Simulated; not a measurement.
# Ce6Tl2, PBEsol: a self-consistent calculation at fixed positions

Program: an electronic-structure code (development build), plane waves with its own PAW datasets. The cell is disordered. It was generated, and needn't be a real material.

## Input

Lengths are in Å, energies in eV and positions fractional. Keys for the starting density, mixing and convergence are left out.

```yaml
crystal:
  lattice:
    - [5.753101, 0.343781, -0.345665]
    - [0.587883, 5.830517, -0.280389]
    - [-0.542219, -0.753689, 7.654057]
  atoms:
    - { symbol: Ce, position: [0.23163, 0.455693, 0.481387] }
    - { symbol: Ce, position: [0.969242, 0.976767, 0.379308] }
    - { symbol: Ce, position: [0.223374, 0.609818, 0.951682] }
    - { symbol: Ce, position: [0.727223, 0.407538, 0.762016] }
    - { symbol: Ce, position: [0.681168, 0.478821, 0.253724] }
    - { symbol: Ce, position: [0.323307, 0.05551, 0.760464] }
    - { symbol: Tl, position: [0.839878, 0.882646, 0.726295] }
    - { symbol: Tl, position: [0.48184, 0.975656, 0.180234] }
kpoints:
  mp_grid: { grid: [3, 3, 3], shift: [0.0, 0.0, 0.0] }
magnetization:
  spin_polarized: false
scf:
  occupations: { method: fermi_dirac, width: 0.012 }
  lower_state_search: "off"
hamiltonian:
  pseudopotentials: { kind: paw }
  xc: pbesol
basis:
  ecutwfc: 420
```

## Result

- Free energy: -61497.1087 eV per cell, -7687.1386 eV per atom (its zero depends on the PAW datasets)
- Energy extrapolated to zero smearing: -61497.1007 eV per cell
- Valence electrons: 98
- k-points at the start of the run: 14
- Spin: not polarised

Electrons near each atom are the smooth valence density's integral over a sphere (radii in Å: Ce 1.40, Tl 1.40). The spheres may overlap, only waves up to 11 Å⁻¹ are summed, and the values aren't ionic charges.

| Atom | Electrons |
|---|---|
| Ce 1 | 9.44 |
| Ce 2 | 9.45 |
| Ce 3 | 9.47 |
| Ce 4 | 9.44 |
| Ce 5 | 9.41 |
| Ce 6 | 9.46 |
| Tl 7 | 11.59 |
| Tl 8 | 11.47 |

Long-wave Fourier components of the smooth valence density, as the integral over the cell of the density times exp(-iG·r), in electrons:

| h k l | d, Å | Re | Im |
|---|---|---|---|
| 0 0 1 | 7.572 | -3.40 | 6.01 |
| 0 1 0 | 5.738 | 3.95 | 4.21 |
| 1 0 0 | 5.661 | -2.64 | 0.80 |
| 0 1 -1 | 4.897 | -0.56 | 4.75 |
| 1 0 -1 | 4.803 | -10.3 | -10.4 |
| 1 1 0 | 4.356 | 0.45 | 5.66 |
| 0 1 1 | 4.306 | -0.85 | 5.54 |
| 1 0 1 | 4.305 | -10.4 | 5.17 |
| 1 1 -1 | 4.127 | 4.09 | -4.37 |
| 0 0 2 | 3.786 | -20.8 | 4.33 |
| 1 -1 0 | 3.767 | 0.74 | -4.61 |
| 1 1 1 | 3.502 | -8.14 | -4.76 |
| 1 -1 1 | 3.388 | -10.2 | 2.05 |
| 0 1 -2 | 3.372 | -14.4 | 7.29 |

This state isn't known to be the ground state. Spin polarisation was switched off, and a magnetic state may lie much lower.
